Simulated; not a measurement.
# S4Nb2Sn2, a composed functional: a self-consistent calculation at fixed positions

Program: an electronic-structure code (development build), plane waves with its own PAW datasets. The cell is disordered. It was generated, and needn't be a real material.

## Input

Lengths are in Å, energies in eV and positions fractional. Keys for the starting density, mixing and convergence are left out.

```yaml
crystal:
  lattice:
    - [6.000786, 0.281569, 0.138377]
    - [-1.3078, 6.059905, 0.268668]
    - [-0.216427, -0.553743, 4.877203]
  atoms:
    - { symbol: S, position: [0.110669, 0.07169, 0.853094] }
    - { symbol: S, position: [0.669707, 0.363451, 0.734631] }
    - { symbol: S, position: [0.984528, 0.056544, 0.344724] }
    - { symbol: S, position: [0.021787, 0.659453, 0.750864] }
    - { symbol: Nb, position: [0.639393, 0.891079, 0.720728] }
    - { symbol: Nb, position: [0.343933, 0.628296, 0.192034] }
    - { symbol: Sn, position: [0.43976, 0.145946, 0.263268] }
    - { symbol: Sn, position: [0.826014, 0.511086, 0.250524] }
kpoints:
  mp_grid: { grid: [3, 3, 4], shift: [0.5, 0.5, 0.0] }
magnetization:
  spin_polarized: false
scf:
  occupations: { method: fermi_dirac, width: 0.0139 }
  lower_state_search: "off"
hamiltonian:
  pseudopotentials: { kind: paw }
  xc: { exchange: { slater: 0.48, rpw86: 0.52 }, correlation: pbesol }
basis:
  ecutwfc: 420
```

## Result

- Free energy: -24487.1176 eV per cell, -3060.8897 eV per atom (its zero depends on the PAW datasets)
- Energy extrapolated to zero smearing: -24487.1141 eV per cell
- Valence electrons: 78
- k-points at the start of the run: 19
- Spin: not polarised

Electrons near each atom are the smooth valence density's integral over a sphere (radii in Å: S 1.32, Nb 1.40, Sn 1.40). The spheres may overlap, only waves up to 11 Å⁻¹ are summed, and the values aren't ionic charges.

| Atom | Electrons |
|---|---|
| S 1 | 5.11 |
| S 2 | 5.21 |
| S 3 | 5.13 |
| S 4 | 5.16 |
| Nb 5 | 10.90 |
| Nb 6 | 10.93 |
| Sn 7 | 12.21 |
| Sn 8 | 12.21 |

Long-wave Fourier components of the smooth valence density, as the integral over the cell of the density times exp(-iG·r), in electrons:

| h k l | d, Å | Re | Im |
|---|---|---|---|
| 0 1 0 | 6.109 | -0.61 | 2.56 |
| 1 0 0 | 5.924 | -7.43 | 6.41 |
| 0 0 1 | 4.902 | 0.50 | -13.0 |
| 1 -1 0 | 4.656 | -5.63 | -7.61 |
| 0 1 -1 | 3.947 | 3.13 | -9.37 |
| 1 1 0 | 3.939 | -6.48 | -2.09 |
| 1 0 -1 | 3.846 | 8.16 | -9.97 |
| 0 1 1 | 3.711 | -9.78 | 12.7 |
| 1 0 1 | 3.711 | -8.12 | -0.53 |
| 1 -1 1 | 3.409 | -10.4 | 5.42 |
| 1 -1 -1 | 3.344 | 10.2 | -3.30 |
| 1 1 -1 | 3.173 | 6.95 | 0.12 |
| 0 2 0 | 3.055 | 9.09 | -12.7 |
| 1 1 1 | 2.978 | -0.35 | -2.20 |

This state isn't known to be the ground state.
